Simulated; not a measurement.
# Na6P2Se8, a composed functional: a self-consistent calculation at fixed positions

Program: an electronic-structure code (development build), plane waves with its own PAW datasets. The cell is a known structure type with other elements put in, at an estimated volume. It was generated, and needn't be a real material.

## Input

Lengths are in Å, energies in eV and positions fractional. Keys for the starting density, mixing and convergence are left out.

```yaml
crystal:
  lattice:
    - [7.238928, 0.0, 0.0]
    - [0.0, 7.238928, 0.0]
    - [0.0, 0.0, 7.368442]
  atoms:
    - { symbol: Na, position: [0.0, 0.5, 0.4281] }
    - { symbol: Na, position: [0.5, 0.0, 0.5719] }
    - { symbol: Na, position: [0.5, 0.0, 0.0719] }
    - { symbol: Na, position: [0.0, 0.5, 0.9281] }
    - { symbol: Na, position: [0.0, 0.0, 0.0] }
    - { symbol: Na, position: [0.5, 0.5, 0.5] }
    - { symbol: P, position: [0.0, 0.0, 0.5] }
    - { symbol: P, position: [0.5, 0.5, 0.0] }
    - { symbol: Se, position: [0.31409, 0.34547, 0.16605] }
    - { symbol: Se, position: [0.34547, 0.68591, 0.83395] }
    - { symbol: Se, position: [0.68591, 0.65453, 0.16605] }
    - { symbol: Se, position: [0.65453, 0.31409, 0.83395] }
    - { symbol: Se, position: [0.81409, 0.15453, 0.33395] }
    - { symbol: Se, position: [0.84547, 0.81409, 0.66605] }
    - { symbol: Se, position: [0.18591, 0.84547, 0.33395] }
    - { symbol: Se, position: [0.15453, 0.18591, 0.66605] }
kpoints:
  mp_grid: { grid: [3, 3, 3], shift: [0.5, 0.5, 0.0] }
magnetization:
  spin_polarized: false
scf:
  occupations: { method: fermi_dirac }
  lower_state_search: "off"
hamiltonian:
  pseudopotentials: { kind: paw }
  xc:
    exchange: { pbe: { weight: 1.0, kappa: 0.765, mu: 0.2329 } }
    correlation: pbesol
basis:
  ecutwfc: 420
```

## Result

- Free energy: -54322.5231 eV per cell, -3395.1577 eV per atom (its zero depends on the PAW datasets)
- Energy extrapolated to zero smearing: -54322.5231 eV per cell
- Valence electrons: 192
- k-points at the start of the run: 6
- Spin: not polarised

Electrons near each atom are the smooth valence density's integral over a sphere (radii in Å: Na 1.40, P 1.39, Se 1.40). The spheres may overlap, only waves up to 11 Å⁻¹ are summed, and the values aren't ionic charges.

| Atom | Electrons |
|---|---|
| Na 1 | 8.25 |
| Na 2 | 8.25 |
| Na 3 | 8.25 |
| Na 4 | 8.25 |
| Na 5 | 8.21 |
| Na 6 | 8.21 |
| P 7 | 5.49 |
| P 8 | 5.49 |
| Se 9 | 15.21 |
| Se 10 | 15.21 |
| Se 11 | 15.21 |
| Se 12 | 15.21 |
| Se 13 | 15.21 |
| Se 14 | 15.21 |
| Se 15 | 15.21 |
| Se 16 | 15.21 |

Long-wave Fourier components of the smooth valence density, as the integral over the cell of the density times exp(-iG·r), in electrons:

| h k l | d, Å | Re | Im |
|---|---|---|---|
| 0 1 1 | 5.164 | -17.9 | 0.00 |
| 0 1 -1 | 5.164 | -17.9 | 0.00 |
| 1 0 1 | 5.164 | -17.9 | 0.00 |
| 1 0 -1 | 5.164 | -17.9 | 0.00 |
| 1 1 0 | 5.119 | 15.6 | 0.00 |
| 1 -1 0 | 5.119 | 15.6 | 0.00 |
| 0 0 2 | 3.684 | -11.7 | 0.00 |
| 0 2 0 | 3.619 | -4.06 | 0.00 |
| 2 0 0 | 3.619 | -4.06 | 0.00 |
| 0 1 2 | 3.283 | 0.00 | -14.7 |
| 0 1 -2 | 3.283 | 0.00 | 14.7 |
| 1 0 2 | 3.283 | 0.00 | 14.7 |
| 1 0 -2 | 3.283 | 0.00 | -14.7 |
| 0 2 1 | 3.249 | 0.00 | -13.2 |

This state isn't known to be the ground state.
